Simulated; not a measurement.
# InRu2Mg, a composed functional: a self-consistent calculation at fixed positions

Program: an electronic-structure code (development build), plane waves with its own PAW datasets. The cell is a known structure type with other elements put in, then strained and with its atoms displaced. It was generated, and needn't be a real material.

## Input

Lengths are in Å, energies in eV and positions fractional. Keys for the starting density, mixing and convergence are left out.

```yaml
crystal:
  lattice:
    - [0.019776, 3.18613, 3.107965]
    - [3.13481, 0.024495, 3.103245]
    - [3.155904, 3.202503, 0.003402]
  atoms:
    - { symbol: In, position: [0.526762, 0.473183, 0.504556] }
    - { symbol: Ru, position: [0.303277, 0.244595, 0.22291] }
    - { symbol: Ru, position: [0.7491, 0.732459, 0.737398] }
    - { symbol: Mg, position: [0.97565, 0.008927, 0.00361] }
kpoints:
  mp_grid: { grid: [5, 5, 5], shift: [0.5, 0.5, 0.5] }
magnetization:
  spin_polarized: false
scf:
  occupations: { method: fermi_dirac }
  lower_state_search: "off"
hamiltonian:
  pseudopotentials: { kind: paw }
  xc:
    exchange: { pbe: { weight: 1.0, kappa: 0.636, mu: 0.1237 } }
    correlation: pbe
basis:
  ecutwfc: 420
```

## Result

- Free energy: -19037.9951 eV per cell, -4759.4988 eV per atom (its zero depends on the PAW datasets)
- Energy extrapolated to zero smearing: -19037.9102 eV per cell
- Valence electrons: 55
- k-points at the start of the run: 63
- Spin: not polarised

Electrons near each atom are the smooth valence density's integral over a sphere (radii in Å: In 1.40, Ru 1.40, Mg 1.40). The spheres may overlap, only waves up to 11 Å⁻¹ are summed, and the values aren't ionic charges.

| Atom | Electrons |
|---|---|
| In 1 | 11.91 |
| Ru 2 | 15.15 |
| Ru 3 | 15.14 |
| Mg 4 | 9.51 |

Long-wave Fourier components of the smooth valence density, as its integral over the cell times exp(-iG·r), in electrons:

| h k l | d, Å | Re | Im |
|---|---|---|---|
| 1 1 1 | 3.644 | 2.62 | 0.95 |
| 0 0 1 | 3.639 | -0.01 | 0.19 |
| 1 0 0 | 3.614 | -4.76 | 3.29 |
| 0 1 0 | 3.607 | -1.76 | -1.97 |
| 1 0 1 | 3.182 | -5.10 | 0.21 |
| 0 1 1 | 3.135 | -4.66 | -3.44 |
| 1 1 0 | 3.104 | -4.39 | 2.53 |
| 1 1 2 | 2.248 | 25.2 | 2.14 |
| 2 1 1 | 2.225 | 24.0 | -1.37 |
| 0 1 -1 | 2.219 | 24.9 | 0.15 |
| 1 -1 0 | 2.219 | 24.1 | -3.67 |
| 1 0 -1 | 2.206 | 23.9 | -3.42 |
| 1 2 1 | 2.205 | 24.5 | 2.23 |
| 2 1 2 | 1.920 | -1.90 | 2.16 |

This state isn't known to be the ground state.
